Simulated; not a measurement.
# F8Cs2As2, a composed functional: a self-consistent calculation at fixed positions

Program: an electronic-structure code (development build), plane waves with its own PAW datasets. The cell is strained, with displaced atoms. It was generated, and needn't be a real material.

## Input

Lengths are in Å, energies in eV and positions fractional. Keys for the starting density, mixing and convergence are left out.

```yaml
crystal:
  lattice:
    - [6.567712, -0.087193, -0.040927]
    - [-0.064401, 4.854728, 0.012791]
    - [-3.205236, 0.062586, 7.83833]
  atoms:
    - { symbol: F, position: [0.535253, 0.939383, 0.71161] }
    - { symbol: F, position: [0.430801, 0.479942, 0.280648] }
    - { symbol: Cs, position: [0.106289, 0.790438, 0.77839] }
    - { symbol: Cs, position: [0.870113, 0.287723, 0.214609] }
    - { symbol: F, position: [0.48844, 0.353066, 0.873428] }
    - { symbol: F, position: [0.510341, 0.899802, 0.134908] }
    - { symbol: As, position: [0.563067, 0.290758, 0.694939] }
    - { symbol: As, position: [0.462787, 0.788501, 0.290262] }
    - { symbol: F, position: [0.838276, 0.341698, 0.826996] }
    - { symbol: F, position: [0.141708, 0.815562, 0.152363] }
    - { symbol: F, position: [0.226113, 0.277333, 0.561792] }
    - { symbol: F, position: [0.753504, 0.801741, 0.4025] }
kpoints:
  mp_grid: { grid: [3, 4, 3], shift: [0.5, 0.0, 0.0] }
magnetization:
  spin_polarized: false
scf:
  occupations: { method: gaussian, width: 0.0372 }
  lower_state_search: "off"
hamiltonian:
  pseudopotentials: { kind: paw }
  xc: { exchange: r2scan, correlation: pbe }
basis:
  ecutwfc: 500
```

## Result

- Free energy: -27581.6992 eV per cell, -2298.4749 eV per atom (its zero depends on the PAW datasets)
- Energy extrapolated to zero smearing: -27581.6992 eV per cell
- Valence electrons: 104
- k-points at the start of the run: 19
- Spin: not polarised

Electrons near each atom are the smooth valence density's integral over a sphere (radii in Å: F 0.96, Cs 1.40, As 1.40). The spheres may overlap, only waves up to 11 Å⁻¹ are summed, and the values aren't ionic charges.

| Atom | Electrons |
|---|---|
| F 1 | 6.81 |
| F 2 | 7.06 |
| Cs 3 | 6.70 |
| Cs 4 | 6.71 |
| F 5 | 6.79 |
| F 6 | 7.01 |
| As 7 | 15.46 |
| As 8 | 17.76 |
| F 9 | 6.83 |
| F 10 | 6.76 |
| F 11 | 6.73 |
| F 12 | 6.83 |

Long-wave Fourier components of the smooth valence density, as its integral over the cell times exp(-iG·r), in electrons:

| h k l | d, Å | Re | Im |
|---|---|---|---|
| 0 0 1 | 7.818 | -3.82 | -1.59 |
| 1 0 0 | 6.062 | -31.9 | 1.66 |
| 1 0 -1 | 6.045 | 11.4 | -1.49 |
| 0 1 0 | 4.853 | 1.01 | 0.57 |
| 0 1 1 | 4.133 | 30.4 | -3.71 |
| 0 1 -1 | 4.114 | -30.5 | 5.89 |
| 1 0 1 | 4.090 | -1.43 | 1.04 |
| 1 0 -2 | 4.074 | 30.1 | -4.11 |
| 0 0 2 | 3.909 | -37.6 | -1.82 |
| 1 -1 -1 | 3.834 | -40.8 | -4.70 |
| 1 -1 0 | 3.831 | -9.56 | -0.42 |
| 1 1 0 | 3.748 | 6.34 | -0.99 |
| 1 1 -1 | 3.737 | 32.9 | -4.24 |
| 2 0 -1 | 3.283 | -6.55 | 1.76 |

This state isn't known to be the ground state.
